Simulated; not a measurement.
# Se4Lu4, a composed functional: a self-consistent calculation at fixed positions

Program: an electronic-structure code (development build), plane waves with its own PAW datasets. The cell is a known structure type with other elements put in, then strained and with its atoms displaced. It was generated, and needn't be a real material.

## Input

Lengths are in Å, energies in eV and positions fractional. Keys for the starting density, mixing and convergence are left out.

```yaml
crystal:
  lattice:
    - [6.70089, 0.004193, -0.007042]
    - [0.002371, 3.804168, 0.001788]
    - [-0.007007, 0.003146, 6.670258]
  atoms:
    - { symbol: Se, position: [0.221039, 0.260325, 0.425211] }
    - { symbol: Se, position: [0.292173, 0.758585, 0.936935] }
    - { symbol: Se, position: [0.738188, 0.229408, 0.079131] }
    - { symbol: Se, position: [0.780608, 0.746556, 0.599306] }
    - { symbol: Lu, position: [0.030713, 0.204863, 0.83521] }
    - { symbol: Lu, position: [0.484757, 0.777203, 0.288686] }
    - { symbol: Lu, position: [0.519712, 0.262509, 0.681278] }
    - { symbol: Lu, position: [0.004441, 0.738962, 0.18704] }
kpoints:
  mp_grid: { grid: [2, 3, 2], shift: [0, 0, 0] }
magnetization:
  spin_polarized: false
scf:
  occupations: { method: fermi_dirac }
hamiltonian:
  pseudopotentials: { kind: paw }
  xc:
    exchange: pbe
    correlation: pbe
    exx: { coeff: 0.132, omega: 0.267 }
basis:
  ecutwfc: 420
```

## Result

The hybrid ran on the mesh above. Its free energy and density were then corrected to a 3×5×3 mesh, by adding the change that a PBE run showed between the two meshes.

- Free energy: -80818.3689 eV per cell, -10102.2961 eV per atom (its zero depends on the PAW datasets)
- Valence electrons: 164
- k-points at the start of the run: 8
- Spin: not polarised

Electrons near each atom are the smooth valence density's integral over a sphere (radii in Å: Se 1.40, Lu 1.40). The spheres may overlap, only waves up to 11 Å⁻¹ are summed, and the values aren't ionic charges.

| Atom | Electrons |
|---|---|
| Se 1 | 15.29 |
| Se 2 | 15.43 |
| Se 3 | 15.35 |
| Se 4 | 15.27 |
| Lu 5 | 23.19 |
| Lu 6 | 23.06 |
| Lu 7 | 23.10 |
| Lu 8 | 23.19 |

Long-wave Fourier components of the smooth valence density, as its integral over the cell times exp(-iG·r), in electrons:

| h k l | d, Å | Re | Im |
|---|---|---|---|
| 1 0 0 | 6.701 | 0.43 | -3.93 |
| 0 0 1 | 6.670 | 6.85 | -2.27 |
| 1 0 -1 | 4.732 | 27.8 | -1.20 |
| 1 0 1 | 4.722 | 20.3 | -2.77 |
| 0 1 0 | 3.804 | 7.09 | 0.67 |
| 2 0 0 | 3.350 | 27.3 | -4.49 |
| 0 0 2 | 3.335 | -24.3 | -5.45 |
| 1 1 0 | 3.310 | 2.63 | -0.95 |
| 1 -1 0 | 3.306 | 0.60 | 0.89 |
| 0 1 1 | 3.306 | 48.3 | 3.82 |
| 0 1 -1 | 3.303 | -38.8 | 1.90 |
| 2 0 -1 | 2.997 | -1.78 | 4.26 |
| 2 0 1 | 2.991 | 7.53 | -2.09 |
| 1 0 -2 | 2.988 | -34.9 | -8.23 |

This state isn't known to be the ground state.
